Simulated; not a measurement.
# SbSe4Na3, a composed functional: a self-consistent calculation at fixed positions

Program: an electronic-structure code (development build), plane waves with its own PAW datasets. The cell is strained, with displaced atoms. It was generated, and needn't be a real material.

## Input

Lengths are in Å, energies in eV and positions fractional. Keys for the starting density, mixing and convergence are left out.

```yaml
crystal:
  lattice:
    - [-3.891529, 3.856265, 3.852244]
    - [3.907361, -3.931788, 3.943599]
    - [3.856865, 3.897124, -3.927767]
  atoms:
    - { symbol: Sb, position: [0.992321, 0.997156, 0.006274] }
    - { symbol: Se, position: [0.399312, 0.388847, 0.387748] }
    - { symbol: Se, position: [0.61835, 0.987758, 0.991881] }
    - { symbol: Se, position: [0.015727, 0.006025, 0.625324] }
    - { symbol: Se, position: [0.988538, 0.610244, 0.993626] }
    - { symbol: Na, position: [0.002813, 0.492642, 0.491625] }
    - { symbol: Na, position: [0.499146, 0.999514, 0.500289] }
    - { symbol: Na, position: [0.506027, 0.495629, 0.001878] }
kpoints:
  mp_grid: { grid: [4, 3, 4], shift: [0.5, 0.0, 0.0] }
magnetization:
  spin_polarized: false
scf:
  occupations: { method: gaussian, width: 0.2784 }
  lower_state_search: "off"
hamiltonian:
  pseudopotentials: { kind: paw }
  xc: { exchange: { slater: 0.71, rpw86: 0.29 }, correlation: pbesol }
basis:
  ecutwfc: 420
```

## Result

- Free energy: -32360.7806 eV per cell, -4045.0976 eV per atom (its zero depends on the PAW datasets)
- Energy extrapolated to zero smearing: -32360.7792 eV per cell
- Valence electrons: 106
- k-points at the start of the run: 24
- Spin: not polarised

Electrons near each atom are the smooth valence density's integral over a sphere (radii in Å: Sb 1.40, Se 1.40, Na 1.40). The spheres may overlap, only waves up to 11 Å⁻¹ are summed, and the values aren't ionic charges.

| Atom | Electrons |
|---|---|
| Sb 1 | 13.09 |
| Se 2 | 14.86 |
| Se 3 | 14.95 |
| Se 4 | 14.86 |
| Se 5 | 14.88 |
| Na 6 | 8.17 |
| Na 7 | 8.17 |
| Na 8 | 8.19 |

Long-wave Fourier components of the smooth valence density, as the integral over the cell of the density times exp(-iG·r), in electrons:

| h k l | d, Å | Re | Im |
|---|---|---|---|
| 0 1 -1 | 5.551 | 11.8 | 0.39 |
| 0 1 0 | 5.512 | 10.9 | 0.14 |
| 1 -1 0 | 5.510 | 12.8 | -0.91 |
| 1 0 -1 | 5.490 | 11.7 | 2.41 |
| 0 0 1 | 5.462 | 11.8 | 1.16 |
| 1 0 0 | 5.444 | 10.7 | 1.52 |
| 1 1 -1 | 3.897 | -7.35 | 2.00 |
| 1 -1 -1 | 3.882 | -3.65 | 1.20 |
| 1 -1 1 | 3.876 | -3.81 | 0.88 |
| 0 2 -1 | 3.207 | -2.01 | -24.0 |
| 1 -2 1 | 3.201 | -0.76 | 28.3 |
| 1 -2 0 | 3.195 | -0.27 | 27.8 |
| 1 1 -2 | 3.189 | -1.70 | 27.5 |
| 0 1 -2 | 3.178 | -2.60 | 27.3 |

This state isn't known to be the ground state.
